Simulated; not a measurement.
# Cs2YCl6Na, r2SCAN: a self-consistent calculation at fixed positions

Program: an electronic-structure code (development build), plane waves with its own PAW datasets. The cell is strained, with displaced atoms. It was generated, and needn't be a real material.

## Input

Lengths are in Å, energies in eV and positions fractional. Keys for the starting density, mixing and convergence are left out.

```yaml
crystal:
  lattice:
    - [0.008257, 5.4847, 5.488151]
    - [5.494457, 0.00182, 5.494588]
    - [5.497488, 5.494167, -0.00121]
  atoms:
    - { symbol: Cs, position: [0.246701, 0.232102, 0.269596] }
    - { symbol: Cs, position: [0.749198, 0.756455, 0.711129] }
    - { symbol: "Y", position: [0.004423, 0.998746, 0.99599] }
    - { symbol: Cl, position: [0.782556, 0.230757, 0.244444] }
    - { symbol: Cl, position: [0.243826, 0.745671, 0.287348] }
    - { symbol: Cl, position: [0.24006, 0.773318, 0.769846] }
    - { symbol: Cl, position: [0.749724, 0.228347, 0.761825] }
    - { symbol: Cl, position: [0.242769, 0.213391, 0.775526] }
    - { symbol: Cl, position: [0.750548, 0.772943, 0.241641] }
    - { symbol: Na, position: [0.498862, 0.505207, 0.499903] }
kpoints:
  mp_grid: { grid: [3, 3, 3], shift: [0.5, 0.0, 0.0] }
magnetization:
  spin_polarized: false
scf:
  occupations: { method: fermi_dirac }
  lower_state_search: "off"
hamiltonian:
  pseudopotentials: { kind: paw }
  xc: r2scan
basis:
  ecutwfc: 500
```

## Result

- Free energy: -23245.5963 eV per cell, -2324.5596 eV per atom (its zero depends on the PAW datasets)
- Energy extrapolated to zero smearing: -23245.5963 eV per cell
- Valence electrons: 80
- k-points at the start of the run: 14
- Spin: not polarised

Electrons near each atom are the smooth valence density's integral over a sphere (radii in Å: Cs 1.40, Y 1.40, Cl 1.28, Na 1.40). The spheres may overlap, only waves up to 11 Å⁻¹ are summed, and the values aren't ionic charges.

| Atom | Electrons |
|---|---|
| Cs 1 | 6.67 |
| Cs 2 | 6.67 |
| Y 3 | 8.83 |
| Cl 4 | 6.25 |
| Cl 5 | 6.23 |
| Cl 6 | 6.29 |
| Cl 7 | 6.24 |
| Cl 8 | 6.28 |
| Cl 9 | 6.26 |
| Na 10 | 8.22 |

Long-wave Fourier components of the smooth valence density, as the integral over the cell of the density times exp(-iG·r), in electrons:

| h k l | d, Å | Re | Im |
|---|---|---|---|
| 0 0 1 | 6.346 | -0.50 | 0.02 |
| 1 1 1 | 6.344 | 2.81 | 0.30 |
| 0 1 0 | 6.341 | 6.28 | 0.52 |
| 1 0 0 | 6.331 | 2.91 | -0.37 |
| 1 1 0 | 5.492 | 15.7 | -1.50 |
| 0 1 1 | 5.492 | 15.7 | -1.48 |
| 1 0 1 | 5.489 | 15.5 | -0.99 |
| 1 1 2 | 3.886 | 13.4 | 4.67 |
| 1 2 1 | 3.885 | 13.8 | 2.07 |
| 0 1 -1 | 3.885 | 13.7 | -3.43 |
| 1 0 -1 | 3.881 | 13.2 | 0.43 |
| 2 1 1 | 3.880 | 13.1 | -1.03 |
| 1 -1 0 | 3.878 | 13.5 | 0.78 |
| 1 2 2 | 3.314 | -5.42 | 1.03 |

This state isn't known to be the ground state.
